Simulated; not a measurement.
# CoO2H2, a composed functional: a self-consistent calculation at fixed positions

Program: an electronic-structure code (development build), plane waves with its own PAW datasets. The cell matches entry 1548810 of the Crystallography Open Database, at 0.974 times its volume per atom.

## Input

Lengths are in Å, energies in eV and positions fractional. Keys for the starting density, mixing and convergence are left out.

```yaml
crystal:
  lattice:
    - [3.15792605, 0.0, 0.0]
    - [-1.57896303, 2.73484722, 0.0]
    - [0.0, 0.0, 4.61199935]
  atoms:
    - { symbol: Co, position: [0.0, 0.0, 0.0] }
    - { symbol: O, position: [0.3333, 0.6667, 0.2246] }
    - { symbol: O, position: [0.6667, 0.3333, 0.7754] }
    - { symbol: H, position: [0.3333, 0.6667, 0.429] }
    - { symbol: H, position: [0.6667, 0.3333, 0.571] }
kpoints:
  mp_grid: { grid: [7, 7, 4], shift: [0.0, 0.0, 0.5] }
magnetization:
  spin_polarized: false
scf:
  occupations: { method: fermi_dirac, width: 0.0265 }
  lower_state_search: "off"
hamiltonian:
  pseudopotentials: { kind: paw }
  xc: { exchange: r2scan, correlation: pbe }
basis:
  ecutwfc: 500
```

## Result

- Free energy: -6298.8793 eV per cell, -1259.7759 eV per atom (its zero depends on the PAW datasets)
- Energy extrapolated to zero smearing: -6298.8720 eV per cell
- Valence electrons: 31
- k-points at the start of the run: 56
- Spin: not polarised

Electrons near each atom are the smooth valence density's integral over a sphere (radii in Å: Co 1.39, O 0.95, H 0.66). The spheres may overlap, only waves up to 11 Å⁻¹ are summed, and the values aren't ionic charges.

| Atom | Electrons |
|---|---|
| Co 1 | 16.60 |
| O 2 | 5.90 |
| O 3 | 5.90 |
| H 4 | 1.13 |
| H 5 | 1.13 |

Long-wave Fourier components of the smooth valence density, as its integral over the cell times exp(-iG·r), in electrons:

| h k l | d, Å | Re | Im |
|---|---|---|---|
| 0 0 1 | 4.612 | 15.1 | 0.00 |
| 0 1 0 | 2.735 | 7.28 | 0.00 |
| 1 0 0 | 2.735 | 7.28 | 0.00 |
| 1 -1 0 | 2.735 | 7.28 | 0.00 |
| 0 1 1 | 2.352 | 17.3 | 0.00 |
| 0 1 -1 | 2.352 | 4.05 | 0.00 |
| 1 0 1 | 2.352 | 4.05 | 0.00 |
| 1 0 -1 | 2.352 | 17.3 | 0.00 |
| 1 -1 1 | 2.352 | 17.3 | 0.00 |
| 1 -1 -1 | 2.352 | 4.05 | 0.00 |
| 0 0 2 | 2.306 | 4.20 | 0.00 |
| 0 1 2 | 1.763 | 11.7 | 0.00 |
| 0 1 -2 | 1.763 | 9.90 | 0.00 |
| 1 0 2 | 1.763 | 9.90 | 0.00 |

This state isn't known to be the ground state.
